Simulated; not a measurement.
# O2Na2H2Ge8Mo4, PBE: a self-consistent calculation at fixed positions

Program: an electronic-structure code (development build), plane waves with its own PAW datasets. The cell is a stack of two films. It was generated, and needn't be a real material.

## Input

Lengths are in Å, energies in eV and positions fractional. Keys for the starting density, mixing and convergence are left out.

```yaml
crystal:
  lattice:
    - [3.444429, -0.029931, 0.015222]
    - [0.74055, -6.01993, -0.090321]
    - [0.05705, 0.199904, 12.908008]
  atoms:
    - { symbol: O, position: [0.817438, 0.06615, 0.185938] }
    - { symbol: O, position: [0.915528, 0.615772, 0.060306] }
    - { symbol: Na, position: [0.334686, 0.655594, 0.18926] }
    - { symbol: Na, position: [0.354746, 0.993858, 0.058698] }
    - { symbol: H, position: [0.533905, 0.227543, 0.191199] }
    - { symbol: H, position: [0.1994, 0.448668, 0.066696] }
    - { symbol: Ge, position: [0.342933, 0.212353, 0.295828] }
    - { symbol: Ge, position: [0.829028, 0.984406, 0.649486] }
    - { symbol: Ge, position: [0.345899, 0.690542, 0.595447] }
    - { symbol: Ge, position: [0.834914, 0.479006, 0.942853] }
    - { symbol: Mo, position: [0.33985, 0.596868, 0.393954] }
    - { symbol: Mo, position: [0.83813, 0.590398, 0.733747] }
    - { symbol: Mo, position: [0.313943, 0.087077, 0.500633] }
    - { symbol: Mo, position: [0.822879, 0.096799, 0.850542] }
    - { symbol: Ge, position: [0.323287, 0.29354, 0.717437] }
    - { symbol: Ge, position: [0.816232, 0.90332, 0.362217] }
    - { symbol: Ge, position: [0.352188, 0.777998, 0.884452] }
    - { symbol: Ge, position: [0.845623, 0.412713, 0.521047] }
kpoints:
  mp_grid: { grid: [5, 3, 2], shift: [0.0, 0.0, 0.5] }
magnetization:
  spin_polarized: false
scf:
  occupations: { method: fermi_dirac }
  lower_state_search: "off"
hamiltonian:
  pseudopotentials: { kind: paw }
  xc: pbe
basis:
  ecutwfc: 420
```

## Result

- Free energy: -58316.0938 eV per cell, -3239.7830 eV per atom (its zero depends on the PAW datasets)
- Energy extrapolated to zero smearing: -58315.9355 eV per cell
- Valence electrons: 200
- k-points at the start of the run: 15
- Spin: not polarised

Electrons near each atom are the smooth valence density's integral over a sphere (radii in Å: O 0.95, Na 1.40, H 0.66, Ge 1.40, Mo 1.40). The spheres may overlap, only waves up to 11 Å⁻¹ are summed, and the values aren't ionic charges.

| Atom | Electrons |
|---|---|
| O 1 | 5.56 |
| O 2 | 5.70 |
| Na 3 | 8.48 |
| Na 4 | 8.43 |
| H 5 | 0.75 |
| H 6 | 0.58 |
| Ge 7 | 13.13 |
| Ge 8 | 13.32 |
| Ge 9 | 13.44 |
| Ge 10 | 13.56 |
| Mo 11 | 12.75 |
| Mo 12 | 12.91 |
| Mo 13 | 12.76 |
| Mo 14 | 12.61 |
| Ge 15 | 13.35 |
| Ge 16 | 13.18 |
| Ge 17 | 13.19 |
| Ge 18 | 13.35 |

Long-wave Fourier components of the smooth valence density, as its integral over the cell times exp(-iG·r), in electrons:

| h k l | d, Å | Re | Im |
|---|---|---|---|
| 0 0 1 | 12.903 | -22.4 | 20.1 |
| 0 0 2 | 6.452 | -0.56 | 8.61 |
| 0 1 0 | 6.011 | 0.79 | 7.58 |
| 0 1 -1 | 5.515 | -1.41 | 14.3 |
| 0 1 1 | 5.385 | -2.64 | -2.35 |
| 0 1 -2 | 4.468 | -8.81 | 7.67 |
| 0 1 2 | 4.331 | -8.68 | 9.84 |
| 0 0 3 | 4.301 | 7.38 | 8.04 |
| 0 1 -3 | 3.550 | 0.78 | 3.15 |
| 0 1 3 | 3.447 | -1.18 | 6.30 |
| 1 0 0 | 3.415 | -3.92 | -4.18 |
| 1 0 1 | 3.312 | -9.71 | 16.1 |
| 1 0 -1 | 3.291 | 17.8 | -2.33 |
| 0 0 4 | 3.226 | -11.3 | 3.65 |

This state isn't known to be the ground state.
